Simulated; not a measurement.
# B4Tm2, r2SCAN: a self-consistent calculation at fixed positions

Program: an electronic-structure code (development build), plane waves with its own PAW datasets. The cell is a slab in vacuum. It was generated, and needn't be a real material.

## Input

Lengths are in Å, energies in eV and positions fractional. Keys for the starting density, mixing and convergence are left out.

```yaml
crystal:
  lattice:
    - [4.906128, 0.0, 0.0]
    - [1.055444, 3.040516, 0.0]
    - [0.0, 0.0, 16.603469]
  atoms:
    - { symbol: B, position: [0.279984, 0.100157, 0.074832], spin: 0.0 }
    - { symbol: B, position: [0.912315, 0.794396, 0.227262], spin: 0.0 }
    - { symbol: B, position: [0.381521, 0.5656, 0.032824], spin: 0.0 }
    - { symbol: B, position: [0.972777, 0.358698, 0.182079], spin: 0.0 }
    - { symbol: Tm, position: [0.80607, 0.882143, 0.066341], spin: 2.0 }
    - { symbol: Tm, position: [0.46962, 0.503635, 0.185238], spin: 2.0 }
kpoints:
  mp_grid: { grid: [4, 6, 1], shift: [0.5, 0.5, 0.0] }
magnetization:
  spin_polarized: true
scf:
  occupations: { method: fermi_dirac }
hamiltonian:
  pseudopotentials: { kind: paw }
  xc: r2scan
basis:
  ecutwfc: 500
```

## Result

- Free energy: -26469.4717 eV per cell, -4411.5786 eV per atom (its zero depends on the PAW datasets)
- Energy extrapolated to zero smearing: -26469.3945 eV per cell
- Valence electrons: 58
- k-points at the start of the run: 12
- Spin: collinear
- Total spin moment of the cell: about 2.9 μB

Electrons near each atom are the smooth valence density's integral over a sphere (radii in Å: B 1.15, Tm 1.40). The spheres may overlap, only waves up to 11 Å⁻¹ are summed, and the values aren't ionic charges. The spin moments are the program's own, from other spheres that don't overlap.

| Atom | Electrons | Spin moment, μB |
|---|---|---|
| B 1 | 2.96 | -0.03 |
| B 2 | 2.90 | -0.09 |
| B 3 | 2.81 | 0.00 |
| B 4 | 3.12 | 0.01 |
| Tm 5 | 21.06 | 1.68 |
| Tm 6 | 21.08 | 1.68 |

Long-wave Fourier components of the smooth valence density, as its integral over the cell times exp(-iG·r), in electrons:

| h k l | d, Å | Re | Im |
|---|---|---|---|
| 0 0 1 | 16.604 | 36.7 | -37.4 |
| 0 0 2 | 8.302 | -0.61 | -37.8 |
| 0 0 3 | 5.535 | -13.6 | -13.2 |
| 1 0 0 | 4.635 | -10.1 | 12.2 |
| 1 0 1 | 4.464 | 1.91 | 22.6 |
| 1 0 -1 | 4.464 | -6.52 | 0.70 |
| 0 0 4 | 4.151 | -0.89 | -0.26 |
| 1 0 2 | 4.047 | 20.3 | 17.3 |
| 1 0 -2 | 4.047 | 3.13 | 2.74 |
| 1 0 3 | 3.553 | 27.4 | -2.22 |
| 1 0 -3 | 3.553 | 1.19 | 14.5 |
| 0 0 5 | 3.321 | 8.73 | -9.85 |
| 1 0 4 | 3.092 | 15.8 | -18.9 |
| 1 0 -4 | 3.092 | -14.6 | 17.1 |

This state isn't known to be the ground state. An open f shell has many self-consistent states, and a run often ends in a higher one.
